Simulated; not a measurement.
# Sb4Se4Si4, a composed functional: a self-consistent calculation at fixed positions

Program: an electronic-structure code (development build), plane waves with its own PAW datasets. The cell is a known structure type with other elements put in, then strained and with its atoms displaced. It was generated, and needn't be a real material.

## Input

Lengths are in Å, energies in eV and positions fractional. Keys for the starting density, mixing and convergence are left out.

```yaml
crystal:
  lattice:
    - [8.004531, -0.065296, -0.129231]
    - [-0.030981, 3.721736, 0.03574]
    - [-0.154696, 0.090168, 9.369738]
  atoms:
    - { symbol: Sb, position: [0.112692, 0.241619, 0.117678] }
    - { symbol: Sb, position: [0.38513, 0.763828, 0.640269] }
    - { symbol: Sb, position: [0.631001, 0.259182, 0.393162] }
    - { symbol: Sb, position: [0.870171, 0.731596, 0.875679] }
    - { symbol: Se, position: [0.844324, 0.212492, 0.063999] }
    - { symbol: Se, position: [0.673933, 0.74276, 0.538469] }
    - { symbol: Se, position: [0.32955, 0.233547, 0.453891] }
    - { symbol: Se, position: [0.15454, 0.791175, 0.946501] }
    - { symbol: Si, position: [0.520624, 0.221106, 0.823647] }
    - { symbol: Si, position: [0.970452, 0.749862, 0.331323] }
    - { symbol: Si, position: [0.000939, 0.250426, 0.682344] }
    - { symbol: Si, position: [0.501224, 0.74979, 0.172889] }
kpoints:
  mp_grid: { grid: [3, 5, 2], shift: [0.5, 0.0, 0.5] }
magnetization:
  spin_polarized: false
scf:
  occupations: { method: fermi_dirac, width: 0.1124 }
  lower_state_search: "off"
hamiltonian:
  pseudopotentials: { kind: paw }
  xc: { exchange: { pbe: 0.52, slater: 0.48 }, correlation: pbe }
basis:
  ecutwfc: 420
```

## Result

- Free energy: -49631.3259 eV per cell, -4135.9438 eV per atom (its zero depends on the PAW datasets)
- Energy extrapolated to zero smearing: -49631.1970 eV per cell
- Valence electrons: 140
- k-points at the start of the run: 15
- Spin: not polarised

Electrons near each atom are the smooth valence density's integral over a sphere (radii in Å: Sb 1.40, Se 1.40, Si 1.40). The spheres may overlap, only waves up to 11 Å⁻¹ are summed, and the values aren't ionic charges.

| Atom | Electrons |
|---|---|
| Sb 1 | 13.55 |
| Sb 2 | 13.27 |
| Sb 3 | 13.48 |
| Sb 4 | 13.35 |
| Se 5 | 15.46 |
| Se 6 | 15.47 |
| Se 7 | 15.16 |
| Se 8 | 15.38 |
| Si 9 | 2.85 |
| Si 10 | 2.73 |
| Si 11 | 2.76 |
| Si 12 | 2.67 |

Long-wave Fourier components of the smooth valence density, as its integral over the cell times exp(-iG·r), in electrons:

| h k l | d, Å | Re | Im |
|---|---|---|---|
| 0 0 1 | 9.365 | -0.52 | 1.05 |
| 1 0 0 | 8.001 | 2.93 | 3.29 |
| 1 0 -1 | 6.183 | 47.0 | 0.26 |
| 1 0 1 | 5.988 | 51.2 | -4.36 |
| 0 0 2 | 4.682 | 38.8 | -0.02 |
| 1 0 -2 | 4.099 | 5.80 | 3.03 |
| 2 0 0 | 4.000 | -14.6 | 0.49 |
| 1 0 2 | 3.985 | -3.73 | 0.91 |
| 2 0 -1 | 3.723 | 19.4 | -0.38 |
| 0 1 0 | 3.721 | 6.63 | -0.16 |
| 2 0 1 | 3.636 | -8.57 | 1.07 |
| 0 1 1 | 3.481 | -32.5 | 0.58 |
| 0 1 -1 | 3.436 | 40.9 | 1.52 |
| 1 -1 0 | 3.395 | 3.76 | -2.59 |

This state isn't known to be the ground state.
